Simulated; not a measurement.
# SmO4BrBi2, r2SCAN: a self-consistent calculation at fixed positions

Program: an electronic-structure code (development build), plane waves with its own PAW datasets. The cell is a known structure type with other elements put in, at an estimated volume. It was generated, and needn't be a real material.

## Input

Lengths are in Å, energies in eV and positions fractional. Keys for the starting density, mixing and convergence are left out.

```yaml
crystal:
  lattice:
    - [3.89073588, 0.0, 0.0]
    - [0.0, 3.89073588, 0.0]
    - [0.0, 0.0, 9.18219994]
  atoms:
    - { symbol: Sm, position: [0.0, 0.0, 0.0] }
    - { symbol: O, position: [0.5, 0.0, 0.846] }
    - { symbol: O, position: [0.0, 0.5, 0.846] }
    - { symbol: O, position: [0.5, 0.0, 0.154] }
    - { symbol: O, position: [0.0, 0.5, 0.154] }
    - { symbol: Br, position: [0.0, 0.0, 0.5] }
    - { symbol: Bi, position: [0.5, 0.5, 0.7271] }
    - { symbol: Bi, position: [0.5, 0.5, 0.2729] }
kpoints:
  mp_grid: { grid: [5, 5, 2], shift: [0.0, 0.0, 0.5] }
magnetization:
  spin_polarized: false
scf:
  occupations: { method: fermi_dirac }
  lower_state_search: standard
hamiltonian:
  pseudopotentials: { kind: paw }
  xc: r2scan
basis:
  ecutwfc: 500
```

## Result

- Free energy: -38148.5852 eV per cell, -4768.5731 eV per atom (its zero depends on the PAW datasets)
- Energy extrapolated to zero smearing: -38148.4514 eV per cell
- Valence electrons: 77
- k-points at the start of the run: 25 (the crystal's symmetry wasn't imposed)
- Spin: not polarised

Electrons near each atom are the smooth valence density's integral over a sphere (radii in Å: Sm 1.40, O 0.95, Br 1.40, Bi 1.40). The spheres may overlap, only waves up to 11 Å⁻¹ are summed, and the values aren't ionic charges.

| Atom | Electrons |
|---|---|
| Sm 1 | 13.70 |
| O 2 | 5.73 |
| O 3 | 5.73 |
| O 4 | 5.73 |
| O 5 | 5.73 |
| Br 6 | 6.11 |
| Bi 7 | 12.71 |
| Bi 8 | 12.71 |

Long-wave Fourier components of the smooth valence density, as its integral over the cell times exp(-iG·r), in electrons:

| h k l | d, Å | Re | Im |
|---|---|---|---|
| 0 0 1 | 9.182 | 17.6 | 0.00 |
| 0 0 2 | 4.591 | -11.9 | 0.00 |
| 0 1 0 | 3.891 | -4.58 | 0.00 |
| 1 0 0 | 3.891 | -4.58 | 0.00 |
| 0 1 1 | 3.582 | 9.05 | 0.00 |
| 0 1 -1 | 3.582 | 9.05 | 0.00 |
| 1 0 1 | 3.582 | 9.05 | 0.00 |
| 1 0 -1 | 3.582 | 9.05 | 0.00 |
| 0 0 3 | 3.061 | -5.32 | 0.00 |
| 0 1 2 | 2.968 | 26.2 | 0.00 |
| 0 1 -2 | 2.968 | 26.2 | 0.00 |
| 1 0 2 | 2.968 | 26.2 | 0.00 |
| 1 0 -2 | 2.968 | 26.2 | 0.00 |
| 1 1 0 | 2.751 | 7.41 | 0.00 |

This state isn't known to be the ground state.
